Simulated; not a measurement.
# F6NaHgCs2, HSE06: a self-consistent calculation at fixed positions

Program: an electronic-structure code (development build), plane waves with its own PAW datasets. The cell is a known structure type with other elements put in, then strained and with its atoms displaced. It was generated, and needn't be a real material.

## Input

Lengths are in Å, energies in eV and positions fractional. Keys for the starting density, mixing and convergence are left out.

```yaml
crystal:
  lattice:
    - [0.048925, 4.397366, 4.50328]
    - [4.433565, -0.012548, 4.564754]
    - [4.434628, 4.459902, -0.013611]
  atoms:
    - { symbol: F, position: [0.754591, 0.242511, 0.261336] }
    - { symbol: F, position: [0.271862, 0.742147, 0.26881] }
    - { symbol: F, position: [0.225108, 0.763062, 0.773794] }
    - { symbol: F, position: [0.754081, 0.267497, 0.78243] }
    - { symbol: F, position: [0.261497, 0.24298, 0.740175] }
    - { symbol: F, position: [0.76702, 0.752861, 0.21931] }
    - { symbol: Na, position: [0.501557, 0.490751, 0.498723] }
    - { symbol: Hg, position: [0.97067, 0.043951, 0.002456] }
    - { symbol: Cs, position: [0.234391, 0.23108, 0.272652] }
    - { symbol: Cs, position: [0.752212, 0.765971, 0.740435] }
kpoints:
  mp_grid: { grid: [2, 2, 2], shift: [0, 0, 0] }
magnetization:
  spin_polarized: false
scf:
  occupations: { method: gaussian, width: 0.0112 }
hamiltonian:
  pseudopotentials: { kind: paw }
  xc: hse06
basis:
  ecutwfc: 420
```

## Result

The hybrid ran on the mesh above. Its free energy and density were then corrected to a 4×4×4 mesh, by adding the change that a PBE run showed between the two meshes.

- Free energy: -31506.5277 eV per cell, -3150.6528 eV per atom (its zero depends on the PAW datasets)
- Valence electrons: 89
- k-points at the start of the run: 8
- Spin: not polarised

Electrons near each atom are the smooth valence density's integral over a sphere (radii in Å: F 0.96, Na 1.40, Hg 1.40, Cs 1.40). The spheres may overlap, only waves up to 11 Å⁻¹ are summed, and the values aren't ionic charges.

| Atom | Electrons |
|---|---|
| F 1 | 6.72 |
| F 2 | 6.66 |
| F 3 | 6.64 |
| F 4 | 6.75 |
| F 5 | 6.73 |
| F 6 | 6.71 |
| Na 7 | 8.55 |
| Hg 8 | 18.63 |
| Cs 9 | 6.71 |
| Cs 10 | 6.71 |

Long-wave Fourier components of the smooth valence density, as its integral over the cell times exp(-iG·r), in electrons:

| h k l | d, Å | Re | Im |
|---|---|---|---|
| 0 0 1 | 5.180 | 9.39 | -0.37 |
| 0 1 0 | 5.177 | 9.58 | -4.77 |
| 1 1 1 | 5.160 | 8.56 | -2.52 |
| 1 0 0 | 5.084 | 9.68 | 3.10 |
| 1 1 0 | 4.540 | 25.2 | -1.46 |
| 1 0 1 | 4.434 | 25.6 | 5.56 |
| 0 1 1 | 4.409 | 24.6 | -2.62 |
| 0 1 -1 | 3.199 | 14.6 | -1.81 |
| 1 2 1 | 3.180 | 13.4 | -7.10 |
| 1 0 -1 | 3.146 | 14.9 | 4.37 |
| 2 1 1 | 3.146 | 15.3 | 6.03 |
| 1 1 2 | 3.145 | 16.0 | 7.39 |
| 1 -1 0 | 3.109 | 13.7 | 3.93 |
| 1 2 0 | 2.743 | 1.47 | -4.66 |

This state isn't known to be the ground state.
